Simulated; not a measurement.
# B4Ir3Eu2, a composed functional: a self-consistent calculation at fixed positions

Program: an electronic-structure code (development build), plane waves with its own PAW datasets. The cell is a crystal's, with a point defect. It was generated, and needn't be a real material.

## Input

Lengths are in Å, energies in eV and positions fractional. Keys for the starting density, mixing and convergence are left out.

```yaml
crystal:
  lattice:
    - [-0.100806, 4.713951, 3.061143]
    - [0.053053, -4.740104, 3.101773]
    - [5.403399, -0.074796, -3.123827]
  atoms:
    - { symbol: B, position: [0.68376, 0.786873, 0.246775] }
    - { symbol: B, position: [0.059768, 0.459951, 0.258564] }
    - { symbol: B, position: [0.28571, 0.197119, 0.754603] }
    - { symbol: B, position: [0.948902, 0.549589, 0.744457] }
    - { symbol: Ir, position: [0.728713, 0.485503, 0.987131] }
    - { symbol: Ir, position: [0.008753, 0.753462, 0.503196] }
    - { symbol: Ir, position: [0.977141, 0.247529, 0.502233] }
    - { symbol: Eu, position: [0.388245, 0.127806, 0.267874] }
    - { symbol: Eu, position: [0.618041, 0.879055, 0.753332] }
kpoints:
  mp_grid: { grid: [4, 4, 4], shift: [0.0, 0.5, 0.5] }
magnetization:
  spin_polarized: false
scf:
  occupations: { method: fermi_dirac, width: 0.0316 }
hamiltonian:
  pseudopotentials: { kind: paw }
  xc: { exchange: r2scan, correlation: pbe }
basis:
  ecutwfc: 500
```

## Result

- Free energy: -54013.0315 eV per cell, -6001.4479 eV per atom (its zero depends on the PAW datasets)
- Energy extrapolated to zero smearing: -54013.0133 eV per cell
- Valence electrons: 97
- k-points at the start of the run: 32
- Spin: not polarised

Electrons near each atom are the smooth valence density's integral over a sphere (radii in Å: B 1.15, Ir 1.40, Eu 1.40). The spheres may overlap, only waves up to 11 Å⁻¹ are summed, and the values aren't ionic charges.

| Atom | Electrons |
|---|---|
| B 1 | 2.73 |
| B 2 | 2.77 |
| B 3 | 2.90 |
| B 4 | 2.85 |
| Ir 5 | 16.21 |
| Ir 6 | 16.36 |
| Ir 7 | 16.29 |
| Eu 8 | 14.61 |
| Eu 9 | 14.61 |

Long-wave Fourier components of the smooth valence density, as its integral over the cell times exp(-iG·r), in electrons:

| h k l | d, Å | Re | Im |
|---|---|---|---|
| 0 0 1 | 5.377 | -15.6 | 1.78 |
| 1 -1 0 | 4.725 | -3.33 | -13.4 |
| 1 0 -1 | 4.695 | -12.5 | 12.3 |
| 0 1 0 | 4.677 | 2.26 | -1.49 |
| 0 1 -1 | 4.660 | 0.48 | 0.39 |
| 1 0 0 | 4.583 | 8.29 | 14.6 |
| 1 -1 -1 | 3.608 | 19.5 | -10.1 |
| 1 -1 1 | 3.493 | -13.9 | -9.74 |
| 1 1 -1 | 3.081 | -1.24 | -10.1 |
| 1 0 -2 | 2.984 | 31.0 | 13.1 |
| 0 1 1 | 2.955 | -22.2 | -0.35 |
| 0 1 -2 | 2.942 | -22.4 | -0.90 |
| 1 0 1 | 2.898 | -31.3 | 10.2 |
| 1 -2 0 | 2.738 | -3.12 | 8.15 |

This state isn't known to be the ground state.
